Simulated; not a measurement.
# K4F5Te2, a composed functional: a self-consistent calculation at fixed positions

Program: an electronic-structure code (development build), plane waves with its own PAW datasets. The cell is a crystal's, with a point defect. It was generated, and needn't be a real material.

## Input

Lengths are in Å, energies in eV and positions fractional. Keys for the starting density, mixing and convergence are left out.

```yaml
crystal:
  lattice:
    - [3.013063, 5.506474, 0.056427]
    - [-3.037566, 5.520621, 0.080892]
    - [-0.027543, 0.089256, 7.352286]
  atoms:
    - { symbol: K, position: [0.009561, 0.992011, 0.990189] }
    - { symbol: F, position: [0.242879, 0.115588, 0.282241] }
    - { symbol: F, position: [0.627014, 0.266174, 0.254916] }
    - { symbol: F, position: [0.097857, 0.605906, 0.272713] }
    - { symbol: F, position: [0.401013, 0.690379, 0.72916] }
    - { symbol: F, position: [0.892049, 0.340832, 0.731393] }
    - { symbol: K, position: [0.376372, 0.291204, 0.648213] }
    - { symbol: K, position: [0.669048, 0.685036, 0.369098] }
    - { symbol: Te, position: [0.31964, 0.335151, 0.145755] }
    - { symbol: Te, position: [0.69253, 0.649608, 0.842697] }
    - { symbol: K, position: [0.032472, 0.994036, 0.512201] }
kpoints:
  mp_grid: { grid: [4, 4, 3], shift: [0.5, 0.5, 0.0] }
magnetization:
  spin_polarized: false
scf:
  occupations: { method: fermi_dirac }
  lower_state_search: "off"
hamiltonian:
  pseudopotentials: { kind: paw }
  xc:
    exchange: { pbe: { weight: 1.0, kappa: 0.765, mu: 0.2232 } }
    correlation: pbe
total_charge: -2
basis:
  ecutwfc: 420
```

## Result

- Free energy: -24142.8054 eV per cell, -2194.8005 eV per atom (its zero depends on the PAW datasets)
- Energy extrapolated to zero smearing: -24142.7355 eV per cell
- Valence electrons: 105
- k-points at the start of the run: 24
- Spin: not polarised

Electrons near each atom are the smooth valence density's integral over a sphere (radii in Å: K 1.40, F 0.96, Te 1.40). The spheres may overlap, only waves up to 11 Å⁻¹ are summed, and the values aren't ionic charges.

| Atom | Electrons |
|---|---|
| K 1 | 7.89 |
| F 2 | 6.80 |
| F 3 | 6.79 |
| F 4 | 6.87 |
| F 5 | 6.81 |
| F 6 | 6.84 |
| K 7 | 7.90 |
| K 8 | 7.91 |
| Te 9 | 14.97 |
| Te 10 | 14.67 |
| K 11 | 7.95 |

Long-wave Fourier components of the smooth valence density, as its integral over the cell times exp(-iG·r), in electrons:

| h k l | d, Å | Re | Im |
|---|---|---|---|
| 0 0 1 | 7.350 | 2.82 | -4.25 |
| 1 1 0 | 5.512 | -3.34 | -5.60 |
| 0 1 0 | 5.314 | -11.6 | -6.43 |
| 1 0 0 | 5.294 | -3.97 | -5.42 |
| 1 1 1 | 4.463 | 19.6 | 10.4 |
| 1 1 -1 | 4.359 | -25.4 | -4.60 |
| 0 1 1 | 4.345 | -18.6 | -5.20 |
| 1 0 1 | 4.306 | -16.5 | -0.20 |
| 1 0 -1 | 4.286 | 14.3 | 2.09 |
| 0 1 -1 | 4.269 | 9.46 | 3.48 |
| 0 0 2 | 3.675 | -25.7 | 1.07 |
| 1 2 0 | 3.147 | 31.3 | -2.38 |
| 2 1 0 | 3.135 | 29.4 | -0.08 |
| 1 1 2 | 3.093 | 30.9 | -0.42 |

This state isn't known to be the ground state.
